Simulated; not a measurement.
# RuIrLi2Sn8, a composed functional: a self-consistent calculation at fixed positions

Program: an electronic-structure code (development build), plane waves with its own PAW datasets. The cell is a crystal's, with a point defect. It was generated, and needn't be a real material.

## Input

Lengths are in Å, energies in eV and positions fractional. Keys for the starting density, mixing and convergence are left out.

```yaml
crystal:
  lattice:
    - [-0.088779, 6.532801, 0.046532]
    - [6.819197, -0.088779, -0.021229]
    - [3.383481, 3.18196, -5.769255]
  atoms:
    - { symbol: Ru, position: [0.244446, 0.270066, 0.47225] }
    - { symbol: Ir, position: [0.729533, 0.739477, 0.511535] }
    - { symbol: Li, position: [0.988137, 0.004289, 0.004594] }
    - { symbol: Li, position: [0.492861, 0.509975, 0.991707] }
    - { symbol: Sn, position: [0.716227, 0.541573, 0.25432] }
    - { symbol: Sn, position: [0.513931, 0.010525, 0.288008] }
    - { symbol: Sn, position: [0.014185, 0.214065, 0.26621] }
    - { symbol: Sn, position: [0.212773, 0.725497, 0.262036] }
    - { symbol: Sn, position: [0.792283, 0.29847, 0.737579] }
    - { symbol: Sn, position: [0.982001, 0.778358, 0.736773] }
    - { symbol: Sn, position: [0.473915, 0.97407, 0.727326] }
    - { symbol: Sn, position: [0.300846, 0.469196, 0.728098] }
kpoints:
  mp_grid: { grid: [3, 3, 3], shift: [0.0, 0.0, 0.0] }
magnetization:
  spin_polarized: false
scf:
  occupations: { method: fermi_dirac }
  lower_state_search: "off"
hamiltonian:
  pseudopotentials: { kind: paw }
  xc:
    exchange: { pbe: { weight: 1.0, kappa: 0.997, mu: 0.2617 } }
    correlation: pbe
basis:
  ecutwfc: 420
```

## Result

- Free energy: -66841.7966 eV per cell, -5570.1497 eV per atom (its zero depends on the PAW datasets)
- Energy extrapolated to zero smearing: -66841.7418 eV per cell
- Valence electrons: 151
- k-points at the start of the run: 14
- Spin: not polarised

Electrons near each atom are the smooth valence density's integral over a sphere (radii in Å: Ru 1.40, Ir 1.40, Li 1.40, Sn 1.40). The spheres may overlap, only waves up to 11 Å⁻¹ are summed, and the values aren't ionic charges.

| Atom | Electrons |
|---|---|
| Ru 1 | 15.06 |
| Ir 2 | 15.99 |
| Li 3 | 2.77 |
| Li 4 | 2.84 |
| Sn 5 | 12.25 |
| Sn 6 | 12.29 |
| Sn 7 | 12.26 |
| Sn 8 | 12.25 |
| Sn 9 | 12.23 |
| Sn 10 | 12.23 |
| Sn 11 | 12.23 |
| Sn 12 | 12.29 |

Long-wave Fourier components of the smooth valence density, as its integral over the cell times exp(-iG·r), in electrons:

| h k l | d, Å | Re | Im |
|---|---|---|---|
| 0 1 1 | 5.888 | -0.88 | -2.77 |
| 0 1 0 | 5.857 | -2.92 | 3.30 |
| 0 0 1 | 5.781 | -33.6 | -1.18 |
| 1 0 0 | 5.721 | -1.67 | 0.30 |
| 1 0 1 | 5.653 | 0.67 | -0.82 |
| 1 -1 0 | 4.780 | 4.30 | 2.09 |
| 1 1 1 | 4.655 | 5.09 | 2.56 |
| 1 -1 -1 | 3.710 | -16.6 | -2.00 |
| 1 -1 1 | 3.658 | -13.5 | -4.29 |
| 1 1 0 | 3.636 | -17.6 | -4.29 |
| 1 1 2 | 3.615 | -17.0 | -1.82 |
| 0 2 1 | 3.409 | -2.70 | 0.06 |
| 0 1 2 | 3.364 | 5.02 | 2.30 |
| 0 1 -1 | 3.347 | 0.91 | 1.41 |

This state isn't known to be the ground state.
